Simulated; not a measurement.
# Ho4Ge8Au4, a composed functional: a self-consistent calculation at fixed positions

Program: an electronic-structure code (development build), plane waves with its own PAW datasets. The cell is a known structure type with other elements put in, then strained and with its atoms displaced. It was generated, and needn't be a real material.

## Input

Lengths are in Å, energies in eV and positions fractional. Keys for the starting density, mixing and convergence are left out.

```yaml
crystal:
  lattice:
    - [0.044519, -0.030206, 8.994976]
    - [4.364081, 0.010209, 0.021421]
    - [2.179007, 8.243909, -4.514147]
  atoms:
    - { symbol: Ho, position: [0.285329, 0.008877, 0.028027] }
    - { symbol: Ho, position: [0.742189, 0.982921, 0.982702] }
    - { symbol: Ge, position: [0.097635, 0.388313, 0.209951] }
    - { symbol: Ge, position: [0.925915, 0.616249, 0.831048] }
    - { symbol: Ge, position: [0.56606, 0.496875, 0.142582] }
    - { symbol: Ge, position: [0.407528, 0.550865, 0.8569] }
    - { symbol: Ho, position: [0.700147, 0.77297, 0.43443] }
    - { symbol: Ho, position: [0.291314, 0.257117, 0.590834] }
    - { symbol: Ge, position: [0.655904, 0.178602, 0.610036] }
    - { symbol: Ge, position: [0.041303, 0.74902, 0.405494] }
    - { symbol: Ge, position: [0.349485, 0.760959, 0.418931] }
    - { symbol: Ge, position: [0.930787, 0.179068, 0.566387] }
    - { symbol: Au, position: [0.349314, 0.361949, 0.290129] }
    - { symbol: Au, position: [0.094355, 0.653764, 0.70626] }
    - { symbol: Au, position: [0.603054, 0.648836, 0.681133] }
    - { symbol: Au, position: [0.91327, 0.326932, 0.290531] }
kpoints:
  mp_grid: { grid: [3, 4, 3], shift: [0.0, 0.0, 0.5] }
magnetization:
  spin_polarized: false
scf:
  occupations: { method: fermi_dirac }
  lower_state_search: "off"
hamiltonian:
  pseudopotentials: { kind: paw }
  xc: { exchange: { b88: 0.32, pbe: 0.68 }, correlation: pbe }
basis:
  ecutwfc: 420
```

## Result

- Free energy: -132346.2095 eV per cell, -8271.6381 eV per atom (its zero depends on the PAW datasets)
- Energy extrapolated to zero smearing: -132344.8415 eV per cell
- Valence electrons: 272
- k-points at the start of the run: 19
- Spin: not polarised

Electrons near each atom are the smooth valence density's integral over a sphere (radii in Å: Ho 1.40, Ge 1.40, Au 1.40). The spheres may overlap, only waves up to 11 Å⁻¹ are summed, and the values aren't ionic charges.

| Atom | Electrons |
|---|---|
| Ho 1 | 18.89 |
| Ho 2 | 18.86 |
| Ge 3 | 14.20 |
| Ge 4 | 13.03 |
| Ge 5 | 12.97 |
| Ge 6 | 13.10 |
| Ho 7 | 19.10 |
| Ho 8 | 19.16 |
| Ge 9 | 13.27 |
| Ge 10 | 13.26 |
| Ge 11 | 13.41 |
| Ge 12 | 13.20 |
| Au 13 | 18.47 |
| Au 14 | 18.20 |
| Au 15 | 18.26 |
| Au 16 | 18.40 |

Long-wave Fourier components of the smooth valence density, as its integral over the cell times exp(-iG·r), in electrons:

| h k l | d, Å | Re | Im |
|---|---|---|---|
| 0 0 1 | 8.223 | -35.3 | -0.98 |
| 1 0 -1 | 7.914 | 2.16 | 2.89 |
| 1 0 0 | 7.869 | -1.88 | -5.38 |
| 1 0 -2 | 4.695 | -14.7 | -1.39 |
| 1 0 1 | 4.667 | -19.6 | -7.09 |
| 2 0 -1 | 4.497 | -25.1 | 7.26 |
| 0 1 1 | 4.223 | -13.1 | 3.09 |
| 0 1 0 | 4.213 | -28.0 | 6.19 |
| 0 0 2 | 4.112 | 0.69 | -4.76 |
| 2 0 -2 | 3.957 | -4.52 | 4.79 |
| 1 1 0 | 3.942 | -16.0 | 8.83 |
| 2 0 0 | 3.935 | -14.2 | 6.77 |
| 1 -1 -1 | 3.911 | -15.5 | -7.64 |
| 1 1 1 | 3.556 | -14.0 | 1.56 |

This state isn't known to be the ground state.
